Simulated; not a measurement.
# MgBr2Sr2O6NH3, LDA: a self-consistent calculation at fixed positions

Program: an electronic-structure code (development build), plane waves with its own PAW datasets. The cell is a stack of two films. It was generated, and needn't be a real material.

## Input

Lengths are in Å, energies in eV and positions fractional. Keys for the starting density, mixing and convergence are left out.

```yaml
crystal:
  lattice:
    - [6.328203, 0.008231, 0.016496]
    - [-0.004715, -3.568527, -0.056482]
    - [0.024309, 0.14531, 9.101397]
  atoms:
    - { symbol: Mg, position: [0.495402, 0.75938, 0.290416] }
    - { symbol: Br, position: [0.712069, 0.771903, 0.056471] }
    - { symbol: Br, position: [0.233481, 0.246534, 0.169736] }
    - { symbol: Sr, position: [0.189636, 0.263847, 0.723995] }
    - { symbol: Sr, position: [0.669718, 0.270313, 0.530829] }
    - { symbol: O, position: [0.278816, 0.261241, 0.448584] }
    - { symbol: O, position: [0.781017, 0.256998, 0.808794] }
    - { symbol: O, position: [0.482396, 0.271049, 0.930261] }
    - { symbol: "N", position: [0.686483, 0.27847, 0.93326] }
    - { symbol: O, position: [0.119662, 0.795233, 0.92207] }
    - { symbol: O, position: [0.452792, 0.771664, 0.648534] }
    - { symbol: O, position: [0.95479, 0.774864, 0.598042] }
    - { symbol: H, position: [0.982512, 0.80335, 0.926698] }
    - { symbol: H, position: [0.537039, 0.774625, 0.749202] }
    - { symbol: H, position: [0.014161, 0.800681, 0.51363] }
kpoints:
  mp_grid: { grid: [3, 5, 2], shift: [0.0, 0.0, 0.5] }
magnetization:
  spin_polarized: false
scf:
  occupations: { method: fermi_dirac, width: 0.1498 }
  lower_state_search: "off"
hamiltonian:
  pseudopotentials: { kind: paw }
  xc: lda
basis:
  ecutwfc: 420
```

## Result

- Free energy: -17927.8732 eV per cell, -1195.1915 eV per atom (its zero depends on the PAW datasets)
- Energy extrapolated to zero smearing: -17927.6936 eV per cell
- Valence electrons: 88
- k-points at the start of the run: 15
- Spin: not polarised

Electrons near each atom are the smooth valence density's integral over a sphere (radii in Å: Mg 1.40, Br 1.40, Sr 1.40, O 0.95, N 1.02, H 0.66). The spheres may overlap, only waves up to 11 Å⁻¹ are summed, and the values aren't ionic charges.

| Atom | Electrons |
|---|---|
| Mg 1 | 8.89 |
| Br 2 | 6.27 |
| Br 3 | 5.90 |
| Sr 4 | 8.13 |
| Sr 5 | 8.15 |
| O 6 | 5.38 |
| O 7 | 5.89 |
| O 8 | 5.89 |
| N 9 | 5.90 |
| O 10 | 5.82 |
| O 11 | 5.74 |
| O 12 | 5.91 |
| H 13 | 1.38 |
| H 14 | 0.84 |
| H 15 | 1.38 |

Long-wave Fourier components of the smooth valence density, as its integral over the cell times exp(-iG·r), in electrons:

| h k l | d, Å | Re | Im |
|---|---|---|---|
| 0 0 1 | 9.098 | -0.64 | 14.0 |
| 1 0 0 | 6.328 | -12.6 | -1.65 |
| 1 0 1 | 5.208 | -2.00 | 12.6 |
| 1 0 -1 | 5.182 | 5.16 | -5.32 |
| 0 0 2 | 4.549 | 3.85 | 0.29 |
| 1 0 2 | 3.703 | 2.56 | 3.86 |
| 1 0 -2 | 3.684 | 2.09 | 12.2 |
| 0 1 0 | 3.567 | 1.35 | -5.07 |
| 0 1 -1 | 3.357 | -7.67 | -1.39 |
| 0 1 1 | 3.286 | 8.38 | -1.47 |
| 2 0 0 | 3.164 | -1.21 | -6.67 |
| 1 -1 0 | 3.111 | 2.43 | -2.76 |
| 1 1 0 | 3.104 | 1.08 | 0.82 |
| 0 0 3 | 3.033 | 2.72 | 13.4 |

This state isn't known to be the ground state.
